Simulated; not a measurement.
# YbCu4Ga8, PBE: a self-consistent calculation at fixed positions

Program: an electronic-structure code (development build), plane waves with its own PAW datasets. The cell is disordered. It was generated, and needn't be a real material.

## Input

Lengths are in Å, energies in eV and positions fractional. Keys for the starting density, mixing and convergence are left out.

```yaml
crystal:
  lattice:
    - [6.737827, -1.282131, -1.207129]
    - [-0.975112, 6.353675, -1.045922]
    - [-0.064636, 0.552536, 4.68789]
  atoms:
    - { symbol: Yb, position: [0.69279, 0.889178, 0.085282] }
    - { symbol: Cu, position: [0.597633, 0.607636, 0.552128] }
    - { symbol: Cu, position: [0.924595, 0.504263, 0.673042] }
    - { symbol: Cu, position: [0.227054, 0.171217, 0.858137] }
    - { symbol: Cu, position: [0.226232, 0.439742, 0.514892] }
    - { symbol: Ga, position: [0.110688, 0.747027, 0.377235] }
    - { symbol: Ga, position: [0.940781, 0.311317, 0.102667] }
    - { symbol: Ga, position: [0.455561, 0.959983, 0.562786] }
    - { symbol: Ga, position: [0.804831, 0.134718, 0.618553] }
    - { symbol: Ga, position: [0.660263, 0.452526, 0.013607] }
    - { symbol: Ga, position: [0.93832, 0.861226, 0.70245] }
    - { symbol: Ga, position: [0.273172, 0.841981, 0.990521] }
    - { symbol: Ga, position: [0.35745, 0.529642, 0.078619] }
kpoints:
  mp_grid: { grid: [3, 3, 4], shift: [0.0, 0.5, 0.5] }
magnetization:
  spin_polarized: false
scf:
  occupations: { method: fermi_dirac }
  lower_state_search: "off"
hamiltonian:
  pseudopotentials: { kind: paw }
  xc: pbe
basis:
  ecutwfc: 420
```

## Result

- Free energy: -70555.7501 eV per cell, -5427.3654 eV per atom (its zero depends on the PAW datasets)
- Energy extrapolated to zero smearing: -70555.6530 eV per cell
- Valence electrons: 204
- k-points at the start of the run: 18
- Spin: not polarised

Electrons near each atom are the smooth valence density's integral over a sphere (radii in Å: Yb 1.40, Cu 1.40, Ga 1.40). The spheres may overlap, only waves up to 11 Å⁻¹ are summed, and the values aren't ionic charges.

| Atom | Electrons |
|---|---|
| Yb 1 | 22.33 |
| Cu 2 | 18.78 |
| Cu 3 | 18.95 |
| Cu 4 | 18.67 |
| Cu 5 | 18.81 |
| Ga 6 | 12.46 |
| Ga 7 | 12.35 |
| Ga 8 | 12.27 |
| Ga 9 | 12.61 |
| Ga 10 | 12.20 |
| Ga 11 | 12.71 |
| Ga 12 | 12.55 |
| Ga 13 | 12.55 |

Long-wave Fourier components of the smooth valence density, as its integral over the cell times exp(-iG·r), in electrons:

| h k l | d, Å | Re | Im |
|---|---|---|---|
| 1 0 0 | 6.472 | 7.07 | 1.61 |
| 0 1 0 | 6.180 | -17.2 | 15.8 |
| 1 -1 0 | 5.390 | 5.16 | 21.8 |
| 0 0 1 | 4.590 | -1.79 | 27.1 |
| 1 0 -1 | 4.232 | -7.28 | -11.6 |
| 1 1 0 | 3.902 | -13.8 | -9.53 |
| 0 1 -1 | 3.900 | 6.91 | -11.2 |
| 1 -1 -1 | 3.669 | -9.75 | -9.53 |
| 0 1 1 | 3.502 | 30.5 | -6.85 |
| 1 0 1 | 3.393 | -7.86 | 15.0 |
| 1 -1 1 | 3.342 | 27.6 | 7.36 |
| 1 1 -1 | 3.338 | -7.79 | -0.09 |
| 2 -1 0 | 3.326 | -28.2 | -10.7 |
| 2 0 0 | 3.236 | -27.0 | -3.76 |

This state isn't known to be the ground state.
